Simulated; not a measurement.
# Li2Mn4O8, PBE +U: a self-consistent calculation at fixed positions

Program: an electronic-structure code (development build), plane waves with its own PAW datasets. The cell is a known structure type with other elements put in, at an estimated volume. It was generated, and needn't be a real material.

## Input

Lengths are in Å, energies in eV and positions fractional. Keys for the starting density, mixing and convergence are left out.

```yaml
crystal:
  lattice:
    - [0.0, 4.15008413, 4.15008413]
    - [4.15008413, 0.0, 4.15008413]
    - [4.15008413, 4.15008413, 0.0]
  atoms:
    - { symbol: Li, position: [0.125, 0.125, 0.125] }
    - { symbol: Li, position: [0.875, 0.875, 0.875] }
    - { symbol: Mn, position: [0.5, 0.5, 0.5] }
    - { symbol: Mn, position: [0.0, 0.5, 0.5] }
    - { symbol: Mn, position: [0.5, 0.5, 0.0] }
    - { symbol: Mn, position: [0.5, 0.0, 0.5] }
    - { symbol: O, position: [0.26214, 0.26214, 0.26214] }
    - { symbol: O, position: [0.28642, 0.73786, 0.73786] }
    - { symbol: O, position: [0.26214, 0.26214, 0.71358] }
    - { symbol: O, position: [0.73786, 0.28642, 0.73786] }
    - { symbol: O, position: [0.71358, 0.26214, 0.26214] }
    - { symbol: O, position: [0.73786, 0.73786, 0.73786] }
    - { symbol: O, position: [0.26214, 0.71358, 0.26214] }
    - { symbol: O, position: [0.73786, 0.73786, 0.28642] }
kpoints:
  mp_grid: { grid: [4, 4, 4], shift: [0.0, 0.0, 0.0] }
magnetization:
  spin_polarized: true
scf:
  occupations: { method: fermi_dirac }
hamiltonian:
  pseudopotentials: { kind: paw }
  xc: pbe
  hubbard:
    projectors: all-electron-ortho-atomic
    sites: [{ species: Mn, l: d, u_eff: 6.23 }]
basis:
  ecutwfc: 420
```

## Result

- Free energy: -20536.7774 eV per cell, -1466.9127 eV per atom (its zero depends on the PAW datasets)
- Energy extrapolated to zero smearing: -20536.6674 eV per cell
- Valence electrons: 114
- k-points at the start of the run: 8
- Spin: collinear
- Total spin moment of the cell: about 14.0 μB

Electrons near each atom are the smooth valence density's integral over a sphere (radii in Å: Li 1.40, Mn 1.40, O 0.95). The spheres may overlap, only waves up to 11 Å⁻¹ are summed, and the values aren't ionic charges. The spin moments are the program's own, from other spheres that don't overlap.

| Atom | Electrons | Spin moment, μB |
|---|---|---|
| Li 1 | 3.52 | 0.00 |
| Li 2 | 3.52 | 0.00 |
| Mn 3 | 15.17 | 3.45 |
| Mn 4 | 15.17 | 3.45 |
| Mn 5 | 15.17 | 3.45 |
| Mn 6 | 15.17 | 3.45 |
| O 7 | 5.71 | -0.22 |
| O 8 | 5.71 | -0.22 |
| O 9 | 5.71 | -0.22 |
| O 10 | 5.71 | -0.22 |
| O 11 | 5.71 | -0.22 |
| O 12 | 5.71 | -0.22 |
| O 13 | 5.71 | -0.22 |
| O 14 | 5.71 | -0.22 |

Long-wave Fourier components of the smooth valence density, as its integral over the cell times exp(-iG·r), in electrons:

| h k l | d, Å | Re | Im |
|---|---|---|---|
| 0 0 1 | 4.792 | -26.6 | 0.00 |
| 0 1 0 | 4.792 | -26.6 | 0.00 |
| 1 0 0 | 4.792 | -26.6 | 0.00 |
| 1 1 1 | 4.792 | 26.6 | 0.00 |
| 0 1 -1 | 2.935 | 4.62 | 0.00 |
| 1 0 -1 | 2.935 | 4.62 | 0.00 |
| 1 1 2 | 2.935 | -4.62 | 0.00 |
| 1 -1 0 | 2.935 | 4.62 | 0.00 |
| 1 2 1 | 2.935 | -4.62 | 0.00 |
| 2 1 1 | 2.935 | -4.62 | 0.00 |
| 0 1 2 | 2.503 | -19.3 | 0.00 |
| 0 2 1 | 2.503 | -19.3 | 0.00 |
| 1 0 2 | 2.503 | -19.3 | 0.00 |
| 1 1 -1 | 2.503 | 19.3 | 0.00 |

This state isn't known to be the ground state.
